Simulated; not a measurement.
# Mg2Cu4O6, r2SCAN: a self-consistent calculation at fixed positions

Program: an electronic-structure code (development build), plane waves with its own PAW datasets. The cell is strained, with displaced atoms. It was generated, and needn't be a real material.

## Input

Lengths are in Å, energies in eV and positions fractional. Keys for the starting density, mixing and convergence are left out.

```yaml
crystal:
  lattice:
    - [4.007577, 0.011367, -0.00041]
    - [0.02657, 8.973554, 0.154485]
    - [-0.000327, 0.052707, 2.985058]
  atoms:
    - { symbol: Mg, position: [0.252888, 0.245096, 0.375176] }
    - { symbol: Mg, position: [0.747146, 0.742318, 0.635478] }
    - { symbol: Cu, position: [0.749118, 0.084133, 0.828568] }
    - { symbol: Cu, position: [0.759834, 0.414044, 0.819089] }
    - { symbol: Cu, position: [0.252679, 0.917614, 0.176019] }
    - { symbol: Cu, position: [0.253357, 0.587741, 0.180139] }
    - { symbol: O, position: [0.742763, 0.24924, 0.45409] }
    - { symbol: O, position: [0.256211, 0.752561, 0.55843] }
    - { symbol: O, position: [0.250146, 0.092825, 0.879399] }
    - { symbol: O, position: [0.253326, 0.405386, 0.859611] }
    - { symbol: O, position: [0.745722, 0.907623, 0.148263] }
    - { symbol: O, position: [0.752167, 0.596571, 0.132786] }
kpoints:
  mp_grid: { grid: [5, 2, 6], shift: [0.0, 0.0, 0.5] }
magnetization:
  spin_polarized: false
scf:
  occupations: { method: methfessel_paxton, width: 0.0387 }
  lower_state_search: "off"
hamiltonian:
  pseudopotentials: { kind: paw }
  xc: r2scan
basis:
  ecutwfc: 500
```

## Result

- Free energy: -33789.8601 eV per cell, -2815.8217 eV per atom (its zero depends on the PAW datasets)
- Energy extrapolated to zero smearing: -33789.8599 eV per cell
- Valence electrons: 132
- k-points at the start of the run: 30
- Spin: not polarised

Electrons near each atom are the smooth valence density's integral over a sphere (radii in Å: Mg 1.40, Cu 1.40, O 0.95). The spheres may overlap, only waves up to 11 Å⁻¹ are summed, and the values aren't ionic charges.

| Atom | Electrons |
|---|---|
| Mg 1 | 10.03 |
| Mg 2 | 10.10 |
| Cu 3 | 19.55 |
| Cu 4 | 19.26 |
| Cu 5 | 19.63 |
| Cu 6 | 19.21 |
| O 7 | 5.83 |
| O 8 | 5.82 |
| O 9 | 5.85 |
| O 10 | 5.78 |
| O 11 | 5.80 |
| O 12 | 5.82 |

Long-wave Fourier components of the smooth valence density, as its integral over the cell times exp(-iG·r), in electrons:

| h k l | d, Å | Re | Im |
|---|---|---|---|
| 0 1 0 | 8.969 | 0.49 | 0.04 |
| 0 2 0 | 4.485 | 12.8 | -1.60 |
| 1 0 0 | 4.008 | -0.62 | -0.02 |
| 1 1 0 | 3.667 | 14.3 | -1.47 |
| 1 -1 0 | 3.651 | -16.2 | -0.08 |
| 1 2 0 | 2.997 | 0.66 | 0.62 |
| 0 3 0 | 2.990 | 2.56 | -0.02 |
| 0 0 1 | 2.984 | 19.0 | 0.12 |
| 1 -2 0 | 2.980 | 0.75 | -0.75 |
| 0 1 1 | 2.861 | 21.3 | -1.16 |
| 0 1 -1 | 2.802 | -18.8 | 1.35 |
| 0 2 1 | 2.525 | 30.6 | -1.23 |
| 0 2 -1 | 2.445 | 31.9 | 0.22 |
| 1 3 0 | 2.403 | 42.1 | -0.26 |

This state isn't known to be the ground state.
